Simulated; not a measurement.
# Zr3As4, a composed functional: a self-consistent calculation at fixed positions

Program: an electronic-structure code (development build), plane waves with its own PAW datasets. The cell is a crystal's, with a point defect. It was generated, and needn't be a real material.

## Input

Lengths are in Å, energies in eV and positions fractional. Keys for the starting density, mixing and convergence are left out.

```yaml
crystal:
  lattice:
    - [1.92765, 3.212711, -0.007803]
    - [-1.921165, 3.208966, -0.039856]
    - [0.108418, -0.093073, 13.0256]
  atoms:
    - { symbol: Zr, position: [0.594277, 0.733508, 0.605767] }
    - { symbol: Zr, position: [0.306823, 0.262795, 0.389517] }
    - { symbol: Zr, position: [0.661516, 0.684445, 0.87581] }
    - { symbol: As, position: [0.899763, 0.077066, 0.964045] }
    - { symbol: As, position: [0.913662, 0.999649, 0.509721] }
    - { symbol: As, position: [0.668289, 0.77909, 0.235346] }
    - { symbol: As, position: [0.310078, 0.358306, 0.750896] }
kpoints:
  mp_grid: { grid: [5, 6, 2], shift: [0.5, 0.5, 0.0] }
magnetization:
  spin_polarized: false
scf:
  occupations: { method: fermi_dirac }
  lower_state_search: "off"
hamiltonian:
  pseudopotentials: { kind: paw }
  xc: { exchange: { b88: 0.67, rpw86: 0.33 }, correlation: pbesol }
basis:
  ecutwfc: 420
```

## Result

- Free energy: -32164.7871 eV per cell, -4594.9696 eV per atom (its zero depends on the PAW datasets)
- Energy extrapolated to zero smearing: -32164.7415 eV per cell
- Valence electrons: 96
- k-points at the start of the run: 30
- Spin: not polarised

Electrons near each atom are the smooth valence density's integral over a sphere (radii in Å: Zr 1.40, As 1.40). The spheres may overlap, only waves up to 11 Å⁻¹ are summed, and the values aren't ionic charges.

| Atom | Electrons |
|---|---|
| Zr 1 | 10.30 |
| Zr 2 | 10.09 |
| Zr 3 | 10.44 |
| As 4 | 14.50 |
| As 5 | 14.83 |
| As 6 | 13.81 |
| As 7 | 14.30 |

Long-wave Fourier components of the smooth valence density, as its integral over the cell times exp(-iG·r), in electrons:

| h k l | d, Å | Re | Im |
|---|---|---|---|
| 0 0 1 | 13.023 | -8.54 | 12.0 |
| 0 0 2 | 6.512 | 3.14 | 12.1 |
| 0 0 3 | 4.341 | -4.34 | 15.6 |
| 1 0 0 | 3.304 | -2.56 | 14.4 |
| 0 1 0 | 3.298 | 11.6 | 3.19 |
| 0 0 4 | 3.256 | 19.2 | 8.75 |
| 0 1 -1 | 3.214 | -9.80 | 7.77 |
| 1 1 0 | 3.211 | -8.17 | 4.60 |
| 1 0 1 | 3.208 | 9.65 | 6.55 |
| 1 0 -1 | 3.197 | -4.96 | 7.49 |
| 0 1 1 | 3.180 | 5.11 | -7.56 |
| 1 1 -1 | 3.128 | 8.78 | -12.4 |
| 1 1 1 | 3.107 | -0.10 | 1.41 |
| 0 1 -2 | 2.968 | 12.3 | -5.76 |

This state isn't known to be the ground state.
